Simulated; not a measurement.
# BaCoO3, r2SCAN0: a self-consistent calculation at fixed positions

Program: an electronic-structure code (development build), plane waves with its own PAW datasets. The cell is a known structure type with other elements put in, at an estimated volume. It was generated, and needn't be a real material.

## Input

Lengths are in Å, energies in eV and positions fractional. Keys for the starting density, mixing and convergence are left out.

```yaml
crystal:
  lattice:
    - [3.9019489, 0.0, 0.0]
    - [0.01007669, 3.90193899, 0.0]
    - [0.01007669, 0.01005688, 3.90191918]
  atoms:
    - { symbol: Ba, position: [0.0, 0.0, 0.0], spin: 0.0 }
    - { symbol: Co, position: [0.486, 0.486, 0.486], spin: 3.0 }
    - { symbol: O, position: [0.5084, 0.5084, 0.0185], spin: 0.0 }
    - { symbol: O, position: [0.0185, 0.5084, 0.5084], spin: 0.0 }
    - { symbol: O, position: [0.5084, 0.0185, 0.5084], spin: 0.0 }
kpoints:
  mp_grid: { grid: [5, 5, 5], shift: [0, 0, 0] }
magnetization:
  spin_polarized: true
scf:
  occupations: { method: fermi_dirac, width: 0.0321 }
hamiltonian:
  pseudopotentials: { kind: paw }
  xc: r2scan0
basis:
  ecutwfc: 500
```

## Result

- Free energy: -12799.0630 eV per cell, -2559.8126 eV per atom (its zero depends on the PAW datasets)
- Energy extrapolated to zero smearing: -12799.0628 eV per cell
- Valence electrons: 45
- k-points at the start of the run: 19
- Spin: collinear
- Total spin moment of the cell: about 3.0 μB

Electrons near each atom are the smooth valence density's integral over a sphere (radii in Å: Ba 1.40, Co 1.39, O 0.95). The spheres may overlap, only waves up to 11 Å⁻¹ are summed, and the values aren't ionic charges. The spin moments are the program's own, from other spheres that don't overlap.

| Atom | Electrons | Spin moment, μB |
|---|---|---|
| Ba 1 | 7.45 | 0.01 |
| Co 2 | 17.43 | 2.68 |
| O 3 | 5.73 | 0.10 |
| O 4 | 5.71 | -0.10 |
| O 5 | 5.73 | 0.10 |

Long-wave Fourier components of the smooth valence density, as its integral over the cell times exp(-iG·r), in electrons:

| h k l | d, Å | Re | Im |
|---|---|---|---|
| 0 1 0 | 3.902 | -13.6 | -1.28 |
| 1 0 0 | 3.902 | -13.6 | -1.27 |
| 0 0 1 | 3.902 | -13.6 | -1.28 |
| 0 1 1 | 2.763 | 10.2 | 3.09 |
| 1 0 1 | 2.763 | 10.2 | 3.09 |
| 1 1 0 | 2.763 | 10.2 | 3.09 |
| 0 1 -1 | 2.756 | 10.4 | 0.00 |
| 1 0 -1 | 2.756 | 10.3 | 0.00 |
| 1 -1 0 | 2.756 | 10.3 | 0.00 |
| 1 1 1 | 2.259 | 2.02 | -5.11 |
| 1 1 -1 | 2.251 | 1.83 | -1.71 |
| 1 -1 1 | 2.251 | 1.83 | -1.71 |
| 1 -1 -1 | 2.251 | 1.87 | 1.71 |
| 0 2 0 | 1.951 | 18.5 | 0.32 |

This state isn't known to be the ground state. A hybrid can settle in a wrong state on a partly filled d or f shell, so these values are doubtful.
